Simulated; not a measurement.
# FeO3Sr, a composed functional: a self-consistent calculation at fixed positions

Program: an electronic-structure code (development build), plane waves with its own PAW datasets. The cell is a known structure type with other elements put in, at an estimated volume. It was generated, and needn't be a real material.

## Input

Lengths are in Å, energies in eV and positions fractional. Keys for the starting density, mixing and convergence are left out.

```yaml
crystal:
  lattice:
    - [3.94066603, 0.0, 0.0]
    - [0.0, 3.94066603, 0.0]
    - [0.0, 0.0, 3.94066603]
  atoms:
    - { symbol: Fe, position: [0.5, 0.5, 0.5], spin: 4.0 }
    - { symbol: O, position: [0.5, 0.5, 0.0] }
    - { symbol: O, position: [0.0, 0.5, 0.5] }
    - { symbol: O, position: [0.5, 0.0, 0.5] }
    - { symbol: Sr, position: [0.0, 0.0, 0.0] }
kpoints:
  mp_grid: { grid: [3, 3, 3], shift: [0, 0, 0] }
magnetization:
  spin_polarized: true
scf:
  occupations: { method: gaussian, width: 0.1522 }
hamiltonian:
  pseudopotentials: { kind: paw }
  xc: { preset: r2scan0, exx: 0.236 }
basis:
  ecutwfc: 500
```

## Result

The hybrid ran on the mesh above. Its free energy and density were then corrected to a 5×5×5 mesh, by adding the change that an r2SCAN run showed between the two meshes.

- Free energy: -9746.5784 eV per cell, -1949.3157 eV per atom (its zero depends on the PAW datasets)
- Valence electrons: 44
- k-points at the start of the run: 4
- Spin: collinear
- Total spin moment of the cell: about 4.1 μB

Electrons near each atom are the smooth valence density's integral over a sphere (radii in Å: Fe 1.40, O 0.95, Sr 1.40). The spheres may overlap, only waves up to 11 Å⁻¹ are summed, and the values aren't ionic charges. The spin moments are the program's own, from other spheres that don't overlap.

| Atom | Electrons | Spin moment, μB |
|---|---|---|
| Fe 1 | 16.00 | 3.77 |
| O 2 | 5.70 | -0.02 |
| O 3 | 5.70 | -0.02 |
| O 4 | 5.70 | -0.02 |
| Sr 5 | 8.00 | 0.00 |

Long-wave Fourier components of the smooth valence density, as its integral over the cell times exp(-iG·r), in electrons:

| h k l | d, Å | Re | Im |
|---|---|---|---|
| 0 0 1 | 3.941 | -11.6 | 0.00 |
| 0 1 0 | 3.941 | -11.6 | 0.00 |
| 1 0 0 | 3.941 | -11.6 | 0.00 |
| 0 1 1 | 2.787 | 10.5 | 0.00 |
| 0 1 -1 | 2.787 | 10.5 | 0.00 |
| 1 0 1 | 2.787 | 10.5 | 0.00 |
| 1 0 -1 | 2.787 | 10.5 | 0.00 |
| 1 1 0 | 2.787 | 10.5 | 0.00 |
| 1 -1 0 | 2.787 | 10.5 | 0.00 |
| 1 1 1 | 2.275 | 4.52 | 0.00 |
| 1 1 -1 | 2.275 | 4.52 | 0.00 |
| 1 -1 1 | 2.275 | 4.52 | 0.00 |
| 1 -1 -1 | 2.275 | 4.52 | 0.00 |
| 0 0 2 | 1.970 | 19.2 | 0.00 |

This state isn't known to be the ground state. A hybrid can settle in a wrong state on a partly filled d or f shell, so these values are doubtful.
